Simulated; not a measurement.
# Rh2Bi4, a composed functional: a self-consistent calculation at fixed positions

Program: an electronic-structure code (development build), plane waves with its own PAW datasets. The cell is a known structure type with other elements put in, then strained and with its atoms displaced. It was generated, and needn't be a real material.

## Input

Lengths are in Å, energies in eV and positions fractional. Keys for the starting density, mixing and convergence are left out.

```yaml
crystal:
  lattice:
    - [-3.3739, 3.43313, 2.946474]
    - [3.448115, -3.415108, 3.010329]
    - [3.344678, 3.385887, -2.925996]
  atoms:
    - { symbol: Rh, position: [0.211018, 0.259403, 0.049508] }
    - { symbol: Rh, position: [0.758446, 0.800392, 0.962294] }
    - { symbol: Bi, position: [0.645078, 0.135956, 0.806885] }
    - { symbol: Bi, position: [0.158886, 0.375697, 0.490004] }
    - { symbol: Bi, position: [0.331873, 0.811316, 0.119354] }
    - { symbol: Bi, position: [0.824895, 0.631424, 0.508788] }
kpoints:
  mp_grid: { grid: [2, 2, 2], shift: [0, 0, 0] }
magnetization:
  spin_polarized: false
scf:
  occupations: { method: fermi_dirac }
hamiltonian:
  pseudopotentials: { kind: paw }
  xc: { preset: r2scan0, exx: 0.25 }
basis:
  ecutwfc: 500
```

## Result

The hybrid ran on the mesh above. Its free energy and density were then corrected to a 4×4×4 mesh, by adding the change that an r2SCAN run showed between the two meshes.

- Free energy: -62460.5805 eV per cell, -10410.0967 eV per atom (its zero depends on the PAW datasets)
- Valence electrons: 94
- k-points at the start of the run: 8
- Spin: not polarised

Electrons near each atom are the smooth valence density's integral over a sphere (radii in Å: Rh 1.40, Bi 1.40). The spheres may overlap, only waves up to 11 Å⁻¹ are summed, and the values aren't ionic charges.

| Atom | Electrons |
|---|---|
| Rh 1 | 16.47 |
| Rh 2 | 16.49 |
| Bi 3 | 12.89 |
| Bi 4 | 12.95 |
| Bi 5 | 12.85 |
| Bi 6 | 12.89 |

Long-wave Fourier components of the smooth valence density, as its integral over the cell times exp(-iG·r), in electrons:

| h k l | d, Å | Re | Im |
|---|---|---|---|
| 1 -1 0 | 4.833 | 10.9 | 10.5 |
| 0 0 1 | 4.791 | 16.8 | 1.78 |
| 0 1 0 | 4.534 | -0.41 | 1.56 |
| 1 0 0 | 4.499 | 2.87 | 0.08 |
| 0 1 -1 | 4.472 | 17.6 | -1.46 |
| 1 0 -1 | 4.423 | 9.75 | -0.26 |
| 1 -1 1 | 3.409 | 9.06 | 4.09 |
| 1 -1 -1 | 3.396 | 5.71 | 10.1 |
| 1 1 -1 | 2.978 | 12.2 | 1.45 |
| 1 -2 0 | 2.737 | -17.3 | 1.54 |
| 0 1 1 | 2.728 | 19.3 | 5.93 |
| 1 -2 1 | 2.726 | 25.1 | 4.24 |
| 1 0 1 | 2.724 | -23.7 | -4.83 |
| 2 -1 0 | 2.714 | 24.8 | 2.79 |

This state isn't known to be the ground state.
